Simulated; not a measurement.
# CsMn3Fe, r2SCAN with spin-orbit coupling: a self-consistent calculation at fixed positions

Program: an electronic-structure code (development build), plane waves with its own PAW datasets. The cell is a known structure type with other elements put in, at an estimated volume. It was generated, and needn't be a real material.

## Input

Lengths are in Å, energies in eV and positions fractional. Keys for the starting density, mixing and convergence are left out.

```yaml
crystal:
  lattice:
    - [4.630402, 0.0, 0.0]
    - [0.0, 4.630402, 0.0]
    - [0.0, 0.0, 4.630402]
  atoms:
    - { symbol: Cs, position: [0.0, 0.0, 0.0] }
    - { symbol: Mn, position: [0.0, 0.5, 0.5] }
    - { symbol: Mn, position: [0.5, 0.0, 0.5] }
    - { symbol: Mn, position: [0.5, 0.5, 0.0] }
    - { symbol: Fe, position: [0.5, 0.5, 0.5] }
kpoints:
  mp_grid: { grid: [4, 4, 4], shift: [0.5, 0.5, 0.5] }
magnetization:
  noncollinear: true
  spin_orbit: true
scf:
  occupations: { method: fermi_dirac, width: 0.0396 }
hamiltonian:
  pseudopotentials: { kind: paw_fr }
  xc: r2scan
basis:
  ecutwfc: 500
```

## Result

- Free energy: -21854.0306 eV per cell, -4370.8061 eV per atom (its zero depends on the PAW datasets)
- Energy extrapolated to zero smearing: -21853.9744 eV per cell
- Valence electrons: 70
- k-points at the start of the run: 4
- Spin: spinor wavefunctions, with every site's spin moment under 0.01 μB

Electrons near each atom are the smooth valence density's integral over a sphere (radii in Å: Cs 1.40, Mn 1.40, Fe 1.40). The spheres may overlap, only waves up to 11 Å⁻¹ are summed, and the values aren't ionic charges.

| Atom | Electrons |
|---|---|
| Cs 1 | 6.76 |
| Mn 2 | 14.25 |
| Mn 3 | 14.25 |
| Mn 4 | 14.25 |
| Fe 5 | 16.23 |

Long-wave Fourier components of the smooth valence density, as its integral over the cell times exp(-iG·r), in electrons:

| h k l | d, Å | Re | Im |
|---|---|---|---|
| 0 0 1 | 4.630 | -20.9 | 0.00 |
| 0 1 0 | 4.630 | -20.9 | 0.00 |
| 1 0 0 | 4.630 | -20.9 | 0.00 |
| 0 1 1 | 3.274 | 4.62 | 0.00 |
| 0 1 -1 | 3.274 | 4.62 | 0.00 |
| 1 0 1 | 3.274 | 4.62 | 0.00 |
| 1 0 -1 | 3.274 | 4.62 | 0.00 |
| 1 1 0 | 3.274 | 4.62 | 0.00 |
| 1 -1 0 | 3.274 | 4.62 | 0.00 |
| 1 1 1 | 2.673 | 20.4 | 0.00 |
| 1 1 -1 | 2.673 | 20.4 | 0.00 |
| 1 -1 1 | 2.673 | 20.4 | 0.00 |
| 1 -1 -1 | 2.673 | 20.4 | 0.00 |
| 0 0 2 | 2.315 | 36.5 | 0.00 |

A later search on this cell and these settings reached a lower state, so the state above isn't the ground state.
